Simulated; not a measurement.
# LiN6B3Eu4, PBE: a self-consistent calculation at fixed positions

Program: an electronic-structure code (development build), plane waves with its own PAW datasets. The cell matches entry 8103448 of the Crystallography Open Database, at 1.000 times its volume per atom.

## Input

Lengths are in Å, energies in eV and positions fractional. Keys for the starting density, mixing and convergence are left out.

```yaml
crystal:
  lattice:
    - [-3.712977, 3.712977, 3.712977]
    - [3.712977, -3.712977, 3.712977]
    - [3.712977, 3.712977, -3.712977]
  atoms:
    - { symbol: Li, position: [0.0, 0.0, 0.0] }
    - { symbol: "N", position: [0.0, 0.316, 0.316] }
    - { symbol: "N", position: [0.316, 0.0, 0.316] }
    - { symbol: "N", position: [0.0, 0.684, 0.684] }
    - { symbol: "N", position: [0.684, 0.0, 0.684] }
    - { symbol: "N", position: [0.316, 0.316, 0.0] }
    - { symbol: "N", position: [0.684, 0.684, 0.0] }
    - { symbol: B, position: [0.0, 0.5, 0.5] }
    - { symbol: B, position: [0.5, 0.0, 0.5] }
    - { symbol: B, position: [0.5, 0.5, 0.0] }
    - { symbol: Eu, position: [0.5, 0.5, 0.5] }
    - { symbol: Eu, position: [0.5, 0.0, 0.0] }
    - { symbol: Eu, position: [0.0, 0.0, 0.5] }
    - { symbol: Eu, position: [0.0, 0.5, 0.0] }
kpoints:
  mp_grid: { grid: [4, 4, 4], shift: [0.0, 0.0, 0.0] }
magnetization:
  spin_polarized: false
scf:
  occupations: { method: fermi_dirac }
  lower_state_search: "off"
hamiltonian:
  pseudopotentials: { kind: paw }
  xc: pbe
basis:
  ecutwfc: 420
```

## Result

- Free energy: -38030.7222 eV per cell, -2716.4802 eV per atom (its zero depends on the PAW datasets)
- Energy extrapolated to zero smearing: -38029.0500 eV per cell
- Valence electrons: 110
- k-points at the start of the run: 8
- Spin: not polarised

Electrons near each atom are the smooth valence density's integral over a sphere (radii in Å: Li 1.40, N 1.02, B 1.15, Eu 1.40). The spheres may overlap, only waves up to 11 Å⁻¹ are summed, and the values aren't ionic charges.

| Atom | Electrons |
|---|---|
| Li 1 | 2.82 |
| N 2 | 5.04 |
| N 3 | 5.04 |
| N 4 | 5.04 |
| N 5 | 5.04 |
| N 6 | 5.04 |
| N 7 | 5.04 |
| B 8 | 4.23 |
| B 9 | 4.23 |
| B 10 | 4.23 |
| Eu 11 | 14.76 |
| Eu 12 | 14.76 |
| Eu 13 | 14.76 |
| Eu 14 | 14.76 |

Long-wave Fourier components of the smooth valence density, as its integral over the cell times exp(-iG·r), in electrons:

| h k l | d, Å | Re | Im |
|---|---|---|---|
| 0 0 1 | 5.251 | 2.01 | 0.00 |
| 0 1 0 | 5.251 | 2.01 | 0.00 |
| 0 1 -1 | 5.251 | 2.01 | 0.00 |
| 1 0 0 | 5.251 | 2.01 | 0.00 |
| 1 0 -1 | 5.251 | 2.01 | 0.00 |
| 1 -1 0 | 5.251 | 2.01 | 0.00 |
| 1 -1 -1 | 3.713 | -27.8 | 0.00 |
| 1 1 -1 | 3.713 | -27.8 | 0.00 |
| 1 -1 1 | 3.713 | -27.8 | 0.00 |
| 0 1 1 | 3.032 | -9.97 | 0.00 |
| 0 1 -2 | 3.032 | -9.97 | 0.00 |
| 0 2 -1 | 3.032 | -9.97 | 0.00 |
| 1 0 1 | 3.032 | -9.97 | 0.00 |
| 1 0 -2 | 3.032 | -9.97 | 0.00 |

This state isn't known to be the ground state.
